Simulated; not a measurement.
# ZnSeZr4C2S2, r2SCAN: a self-consistent calculation at fixed positions

Program: an electronic-structure code (development build), plane waves with its own PAW datasets. The cell is a stack of two films. It was generated, and needn't be a real material.

## Input

Lengths are in Å, energies in eV and positions fractional. Keys for the starting density, mixing and convergence are left out.

```yaml
crystal:
  lattice:
    - [3.763734, -0.01969, 0.016386]
    - [1.898918, -3.280662, 0.007006]
    - [0.065094, 0.005444, 14.991626]
  atoms:
    - { symbol: Zn, position: [0.9938, 0.751876, 0.093586] }
    - { symbol: Se, position: [0.295677, 0.11291, 0.154906] }
    - { symbol: Zr, position: [0.79647, 0.127047, 0.387802] }
    - { symbol: Zr, position: [0.1579, 0.444776, 0.741489] }
    - { symbol: Zr, position: [0.815526, 0.118374, 0.607684] }
    - { symbol: Zr, position: [0.115468, 0.439224, 0.95045] }
    - { symbol: C, position: [0.46793, 0.777295, 0.3312] }
    - { symbol: C, position: [0.436824, 0.769948, 0.67053] }
    - { symbol: S, position: [0.13195, 0.453742, 0.501689] }
    - { symbol: S, position: [0.784279, 0.132399, 0.844379] }
kpoints:
  mp_grid: { grid: [6, 6, 2], shift: [0.5, 0.5, 0.5] }
magnetization:
  spin_polarized: false
scf:
  occupations: { method: fermi_dirac }
  lower_state_search: "off"
hamiltonian:
  pseudopotentials: { kind: paw }
  xc: r2scan
basis:
  ecutwfc: 500
```

## Result

- Free energy: -27904.0151 eV per cell, -2790.4015 eV per atom (its zero depends on the PAW datasets)
- Energy extrapolated to zero smearing: -27903.9130 eV per cell
- Valence electrons: 96
- k-points at the start of the run: 36
- Spin: not polarised

Electrons near each atom are the smooth valence density's integral over a sphere (radii in Å: Zn 1.40, Se 1.40, Zr 1.40, C 1.06, S 1.32). The spheres may overlap, only waves up to 11 Å⁻¹ are summed, and the values aren't ionic charges.

| Atom | Electrons |
|---|---|
| Zn 1 | 11.77 |
| Se 2 | 15.12 |
| Zr 3 | 9.94 |
| Zr 4 | 10.22 |
| Zr 5 | 10.20 |
| Zr 6 | 9.99 |
| C 7 | 3.51 |
| C 8 | 3.82 |
| S 9 | 5.52 |
| S 10 | 5.57 |

Long-wave Fourier components of the smooth valence density, as its integral over the cell times exp(-iG·r), in electrons:

| h k l | d, Å | Re | Im |
|---|---|---|---|
| 0 0 1 | 14.991 | 4.83 | 0.20 |
| 0 0 2 | 7.496 | 0.09 | -14.3 |
| 0 0 3 | 4.997 | -1.94 | -13.5 |
| 0 0 4 | 3.748 | -21.3 | 6.90 |
| 1 1 0 | 3.277 | -8.74 | 12.2 |
| 0 1 0 | 3.271 | 5.78 | -10.0 |
| 1 0 0 | 3.248 | 15.9 | -9.21 |
| 1 1 1 | 3.206 | -21.8 | 7.01 |
| 1 1 -1 | 3.197 | -10.4 | -0.56 |
| 0 1 -1 | 3.196 | -6.84 | 18.2 |
| 0 1 1 | 3.195 | -0.60 | -8.25 |
| 1 0 1 | 3.179 | 3.34 | -10.4 |
| 1 0 -1 | 3.169 | 11.0 | -17.7 |
| 1 1 2 | 3.010 | 1.99 | 15.3 |

This state isn't known to be the ground state.
